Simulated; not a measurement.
# PLiS4Co, LDA with spin-orbit coupling: a self-consistent calculation at fixed positions

Program: an electronic-structure code (development build), plane waves with its own PAW datasets. The cell is a known structure type with other elements put in, at an estimated volume. It was generated, and needn't be a real material.

## Input

Lengths are in Å, energies in eV and positions fractional. Keys for the starting density, mixing and convergence are left out.

```yaml
crystal:
  lattice:
    - [0.0, 5.634014, 0.0]
    - [5.634014, 0.0, 0.0]
    - [2.817007, 2.817007, -4.376229]
  atoms:
    - { symbol: P, position: [0.75, 0.25, 0.5] }
    - { symbol: Li, position: [0.5, 0.5, 0.0] }
    - { symbol: S, position: [0.412, 0.9223, 0.7304] }
    - { symbol: S, position: [0.0777, 0.1424, 0.2696] }
    - { symbol: S, position: [0.8576, 0.3473, 0.7304] }
    - { symbol: S, position: [0.6527, 0.588, 0.2696] }
    - { symbol: Co, position: [0.0, 0.0, 0.0], spin: 3, spin_axis: [0.47601, 0.47601, -0.73948] }
kpoints:
  mp_grid: { grid: [4, 4, 4], shift: [0.0, 0.0, 0.0] }
magnetization:
  noncollinear: true
  spin_orbit: true
scf:
  occupations: { method: fermi_dirac }
hamiltonian:
  pseudopotentials: { kind: paw_fr }
  xc: lda
basis:
  ecutwfc: 420
```

## Result

- Free energy: -9471.6157 eV per cell, -1353.0880 eV per atom (its zero depends on the PAW datasets)
- Energy extrapolated to zero smearing: -9471.5710 eV per cell
- Valence electrons: 49
- k-points at the start of the run: 64
- Spin: spinor wavefunctions
- Total spin moment of the cell: about (2.1, 2.1, -0.1) μB

Electrons near each atom are the smooth valence density's integral over a sphere (radii in Å: P 1.39, Li 1.40, S 1.32, Co 1.39). The spheres may overlap, only waves up to 11 Å⁻¹ are summed, and the values aren't ionic charges. The spin moments are the program's own, under a smooth weight round each atom that overlaps its neighbours', so an atom can show some of a neighbour's spin and they needn't add up to the total.

| Atom | Electrons | Spin moment (x, y, z), μB |
|---|---|---|
| P 1 | 5.84 | 0.04, 0.04, 0.00 |
| Li 2 | 3.04 | 0.02, 0.02, 0.00 |
| S 3 | 5.52 | 0.09, 0.09, 0.00 |
| S 4 | 5.52 | 0.09, 0.09, 0.00 |
| S 5 | 5.52 | 0.09, 0.09, 0.00 |
| S 6 | 5.52 | 0.09, 0.09, 0.00 |
| Co 7 | 16.58 | 1.47, 1.45, -0.03 |

Long-wave Fourier components of the smooth valence density, as the integral over the cell of the density times exp(-iG·r), in electrons:

| h k l | d, Å | Re | Im |
|---|---|---|---|
| 0 1 0 | 4.737 | 12.8 | -5.72 |
| 0 1 1 | 4.737 | 12.8 | 5.72 |
| 1 0 0 | 4.737 | 12.8 | 5.72 |
| 1 0 1 | 4.737 | 12.8 | -5.72 |
| 0 0 1 | 4.376 | 11.7 | 0.00 |
| 1 1 1 | 3.984 | 13.0 | 0.00 |
| 1 -1 0 | 3.984 | 13.0 | 0.00 |
| 1 1 0 | 2.946 | 15.9 | -9.60 |
| 1 1 2 | 2.946 | 15.9 | 9.60 |
| 1 -1 1 | 2.946 | 15.9 | -9.60 |
| 1 -1 -1 | 2.946 | 15.9 | 9.60 |
| 0 2 1 | 2.817 | 6.86 | 0.00 |
| 2 0 1 | 2.817 | 6.86 | 0.00 |
| 0 1 2 | 2.591 | 9.59 | -0.10 |

This state isn't known to be the ground state.
